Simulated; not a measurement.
# ThAu2In, PBE: a self-consistent calculation at fixed positions

Program: an electronic-structure code (development build), plane waves with its own PAW datasets. The cell is disordered. It was generated, and needn't be a real material.

## Input

Lengths are in Å, energies in eV and positions fractional. Keys for the starting density, mixing and convergence are left out.

```yaml
crystal:
  lattice:
    - [4.277055, 0.590474, 0.098656]
    - [0.873074, 4.984554, 0.767372]
    - [-0.938437, -0.154413, 4.532784]
  atoms:
    - { symbol: Th, position: [0.714547, 0.970599, 0.842351] }
    - { symbol: Au, position: [0.65681, 0.477837, 0.392077] }
    - { symbol: Au, position: [0.350254, 0.55729, 0.831104] }
    - { symbol: In, position: [0.214148, 0.217512, 0.224271] }
kpoints:
  mp_grid: { grid: [5, 4, 4], shift: [0.5, 0.0, 0.5] }
magnetization:
  spin_polarized: false
scf:
  occupations: { method: fermi_dirac }
  lower_state_search: "off"
hamiltonian:
  pseudopotentials: { kind: paw }
  xc: pbe
basis:
  ecutwfc: 420
```

## Result

- Free energy: -45130.4295 eV per cell, -11282.6074 eV per atom (its zero depends on the PAW datasets)
- Energy extrapolated to zero smearing: -45130.3781 eV per cell
- Valence electrons: 63
- k-points at the start of the run: 40
- Spin: not polarised

Electrons near each atom are the smooth valence density's integral over a sphere (radii in Å: Th 1.40, Au 1.40, In 1.40). The spheres may overlap, only waves up to 11 Å⁻¹ are summed, and the values aren't ionic charges.

| Atom | Electrons |
|---|---|
| Th 1 | 8.56 |
| Au 2 | 18.01 |
| Au 3 | 18.11 |
| In 4 | 11.72 |

Long-wave Fourier components of the smooth valence density, as its integral over the cell times exp(-iG·r), in electrons:

| h k l | d, Å | Re | Im |
|---|---|---|---|
| 0 1 0 | 4.822 | -20.7 | -5.37 |
| 0 0 1 | 4.505 | 0.95 | -0.29 |
| 1 0 0 | 4.013 | -15.6 | -2.88 |
| 1 1 0 | 3.744 | 10.3 | -1.50 |
| 0 1 1 | 3.559 | -7.13 | 2.72 |
| 1 0 -1 | 3.386 | -2.39 | -7.43 |
| 0 1 -1 | 3.077 | 19.0 | 3.20 |
| 1 1 -1 | 3.018 | 14.0 | 2.17 |
| 1 1 1 | 2.758 | -18.4 | 18.8 |
| 1 0 1 | 2.717 | 5.33 | -14.4 |
| 1 -1 0 | 2.684 | 13.8 | 3.64 |
| 1 -1 -1 | 2.576 | 15.2 | 20.0 |
| 1 2 0 | 2.450 | -21.3 | 10.9 |
| 0 2 0 | 2.411 | 12.3 | -5.17 |

This state isn't known to be the ground state.
